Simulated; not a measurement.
# ReF6K2, a composed functional: a self-consistent calculation at fixed positions

Program: an electronic-structure code (development build), plane waves with its own PAW datasets. The cell is strained, with displaced atoms. It was generated, and needn't be a real material.

## Input

Lengths are in Å, energies in eV and positions fractional. Keys for the starting density, mixing and convergence are left out.

```yaml
crystal:
  lattice:
    - [2.81745, 5.098969, 0.018712]
    - [-2.887811, 5.139592, -0.025842]
    - [0.034718, -0.003208, 4.536256]
  atoms:
    - { symbol: Re, position: [0.052095, 0.960456, 0.985001] }
    - { symbol: F, position: [0.323518, 0.849401, 0.257917] }
    - { symbol: F, position: [0.836992, 0.342931, 0.200555] }
    - { symbol: F, position: [0.835187, 0.877185, 0.218412] }
    - { symbol: F, position: [0.174682, 0.151752, 0.741923] }
    - { symbol: F, position: [0.186333, 0.690127, 0.747556] }
    - { symbol: F, position: [0.685696, 0.196977, 0.797093] }
    - { symbol: K, position: [0.324131, 0.337283, 0.329407] }
    - { symbol: K, position: [0.656638, 0.673296, 0.753563] }
kpoints:
  mp_grid: { grid: [2, 2, 3], shift: [0, 0, 0] }
magnetization:
  spin_polarized: false
scf:
  occupations: { method: gaussian, width: 0.037 }
hamiltonian:
  pseudopotentials: { kind: paw }
  xc:
    exchange: pbe
    correlation: pbe
    exx: { coeff: 0.24, omega: 0.11 }
basis:
  ecutwfc: 420
```

## Result

The hybrid ran on the mesh above. Its free energy and density were then corrected to a 4×4×4 mesh, by adding the change that a PBE run showed between the two meshes.

- Free energy: -18797.6731 eV per cell, -2088.6303 eV per atom (its zero depends on the PAW datasets)
- Valence electrons: 75
- k-points at the start of the run: 8
- Spin: not polarised

Electrons near each atom are the smooth valence density's integral over a sphere (radii in Å: Re 1.40, F 0.96, K 1.40). The spheres may overlap, only waves up to 11 Å⁻¹ are summed, and the values aren't ionic charges.

| Atom | Electrons |
|---|---|
| Re 1 | 14.77 |
| F 2 | 6.82 |
| F 3 | 6.73 |
| F 4 | 6.80 |
| F 5 | 6.79 |
| F 6 | 6.90 |
| F 7 | 6.75 |
| K 8 | 7.83 |
| K 9 | 7.85 |

Long-wave Fourier components of the smooth valence density, as the integral over the cell of the density times exp(-iG·r), in electrons:

| h k l | d, Å | Re | Im |
|---|---|---|---|
| 1 1 0 | 5.119 | 15.1 | -3.38 |
| 0 1 0 | 5.013 | 12.7 | 1.80 |
| 1 0 0 | 4.954 | 10.6 | -4.36 |
| 0 0 1 | 4.536 | 12.2 | 1.91 |
| 1 1 -1 | 3.397 | 9.94 | -4.53 |
| 1 1 1 | 3.393 | 13.9 | 0.59 |
| 0 1 -1 | 3.387 | 10.6 | 2.73 |
| 1 0 1 | 3.367 | 11.4 | 3.63 |
| 0 1 1 | 3.340 | 9.59 | 1.78 |
| 1 0 -1 | 3.324 | 9.10 | 4.90 |
| 1 2 0 | 2.947 | 7.46 | 3.09 |
| 2 1 0 | 2.911 | 6.26 | -1.07 |
| 1 -1 0 | 2.852 | 5.16 | -4.33 |
| 2 2 0 | 2.559 | -10.5 | 2.56 |

This state isn't known to be the ground state.
